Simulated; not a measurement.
# CsTlSe3, PBE: a self-consistent calculation at fixed positions

Program: an electronic-structure code (development build), plane waves with its own PAW datasets. The cell is a known structure type with other elements put in, at an estimated volume. It was generated, and needn't be a real material.

## Input

Lengths are in Å, energies in eV and positions fractional. Keys for the starting density, mixing and convergence are left out.

```yaml
crystal:
  lattice:
    - [5.423819, 0.0, 0.0]
    - [0.0, 5.423819, 0.0]
    - [0.0, 0.0, 5.423819]
  atoms:
    - { symbol: Cs, position: [0.0, 0.0, 0.0] }
    - { symbol: Tl, position: [0.5, 0.5, 0.5] }
    - { symbol: Se, position: [0.0, 0.5, 0.5] }
    - { symbol: Se, position: [0.5, 0.0, 0.5] }
    - { symbol: Se, position: [0.5, 0.5, 0.0] }
kpoints:
  mp_grid: { grid: [4, 4, 4], shift: [0.0, 0.0, 0.0] }
magnetization:
  spin_polarized: false
scf:
  occupations: { method: gaussian, width: 0.0141 }
  lower_state_search: "off"
hamiltonian:
  pseudopotentials: { kind: paw }
  xc: pbe
basis:
  ecutwfc: 420
```

## Result

- Free energy: -33522.5884 eV per cell, -6704.5177 eV per atom (its zero depends on the PAW datasets)
- Energy extrapolated to zero smearing: -33522.5879 eV per cell
- Valence electrons: 70
- k-points at the start of the run: 10
- Spin: not polarised

Electrons near each atom are the smooth valence density's integral over a sphere (radii in Å: Cs 1.40, Tl 1.40, Se 1.40). The spheres may overlap, only waves up to 11 Å⁻¹ are summed, and the values aren't ionic charges.

| Atom | Electrons |
|---|---|
| Cs 1 | 6.66 |
| Tl 2 | 11.38 |
| Se 3 | 14.85 |
| Se 4 | 14.85 |
| Se 5 | 14.85 |

Long-wave Fourier components of the smooth valence density, as its integral over the cell times exp(-iG·r), in electrons:

| h k l | d, Å | Re | Im |
|---|---|---|---|
| 0 0 1 | 5.424 | -18.1 | 0.00 |
| 0 1 0 | 5.424 | -18.1 | 0.00 |
| 1 0 0 | 5.424 | -18.1 | 0.00 |
| 0 1 1 | 3.835 | 0.44 | 0.00 |
| 0 1 -1 | 3.835 | 0.44 | 0.00 |
| 1 0 1 | 3.835 | 0.44 | 0.00 |
| 1 0 -1 | 3.835 | 0.44 | 0.00 |
| 1 1 0 | 3.835 | 0.44 | 0.00 |
| 1 -1 0 | 3.835 | 0.44 | 0.00 |
| 1 1 1 | 3.131 | 29.5 | 0.00 |
| 1 1 -1 | 3.131 | 29.5 | 0.00 |
| 1 -1 1 | 3.131 | 29.5 | 0.00 |
| 1 -1 -1 | 3.131 | 29.5 | 0.00 |
| 0 0 2 | 2.712 | 38.8 | 0.00 |

This state isn't known to be the ground state.
